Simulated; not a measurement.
# InLu3N, HSE06 with spin-orbit coupling: a self-consistent calculation at fixed positions

Program: an electronic-structure code (development build), plane waves with its own PAW datasets. The cell matches entry 1533904 of the Crystallography Open Database, at 0.977 times its volume per atom.

## Input

Lengths are in Å, energies in eV and positions fractional. Keys for the starting density, mixing and convergence are left out.

```yaml
crystal:
  lattice:
    - [4.634773, 0.0, 0.0]
    - [0.0, 4.634773, 0.0]
    - [0.0, 0.0, 4.634773]
  atoms:
    - { symbol: In, position: [0.0, 0.0, 0.0] }
    - { symbol: Lu, position: [0.5, 0.5, 0.0] }
    - { symbol: Lu, position: [0.0, 0.5, 0.5] }
    - { symbol: Lu, position: [0.5, 0.0, 0.5] }
    - { symbol: "N", position: [0.5, 0.5, 0.5] }
kpoints:
  mp_grid: { grid: [2, 2, 2], shift: [0, 0, 0] }
magnetization:
  noncollinear: true
  spin_orbit: true
scf:
  occupations: { method: fermi_dirac }
hamiltonian:
  pseudopotentials: { kind: paw_fr }
  xc: hse06
basis:
  ecutwfc: 420
```

## Result

The hybrid ran on the mesh above. Its free energy and density were then corrected to a 4×4×4 mesh, by adding the change that a PBE run showed between the two meshes.

- Free energy: -50189.4862 eV per cell, -10037.8972 eV per atom (its zero depends on the PAW datasets)
- Valence electrons: 93
- k-points at the start of the run: 4
- Spin: spinor wavefunctions, with every site's spin moment under 0.01 μB

Electrons near each atom are the smooth valence density's integral over a sphere (radii in Å: In 1.40, Lu 1.40, N 1.02). The spheres may overlap, only waves up to 11 Å⁻¹ are summed, and the values aren't ionic charges.

| Atom | Electrons |
|---|---|
| In 1 | 11.62 |
| Lu 2 | 23.00 |
| Lu 3 | 23.00 |
| Lu 4 | 23.00 |
| N 5 | 4.98 |

Long-wave Fourier components of the smooth valence density, as its integral over the cell times exp(-iG·r), in electrons:

| h k l | d, Å | Re | Im |
|---|---|---|---|
| 0 0 1 | 4.635 | -15.0 | 0.00 |
| 0 1 0 | 4.635 | -15.0 | 0.00 |
| 1 0 0 | 4.635 | -15.0 | 0.00 |
| 0 1 1 | 3.277 | -6.13 | 0.00 |
| 0 1 -1 | 3.277 | -6.13 | 0.00 |
| 1 0 1 | 3.277 | -6.13 | 0.00 |
| 1 0 -1 | 3.277 | -6.13 | 0.00 |
| 1 1 0 | 3.277 | -6.13 | 0.00 |
| 1 -1 0 | 3.277 | -6.13 | 0.00 |
| 1 1 1 | 2.676 | 51.5 | 0.00 |
| 1 1 -1 | 2.676 | 51.5 | 0.00 |
| 1 -1 1 | 2.676 | 51.5 | 0.00 |
| 1 -1 -1 | 2.676 | 51.5 | 0.00 |
| 0 0 2 | 2.317 | 51.6 | 0.00 |

This state isn't known to be the ground state.
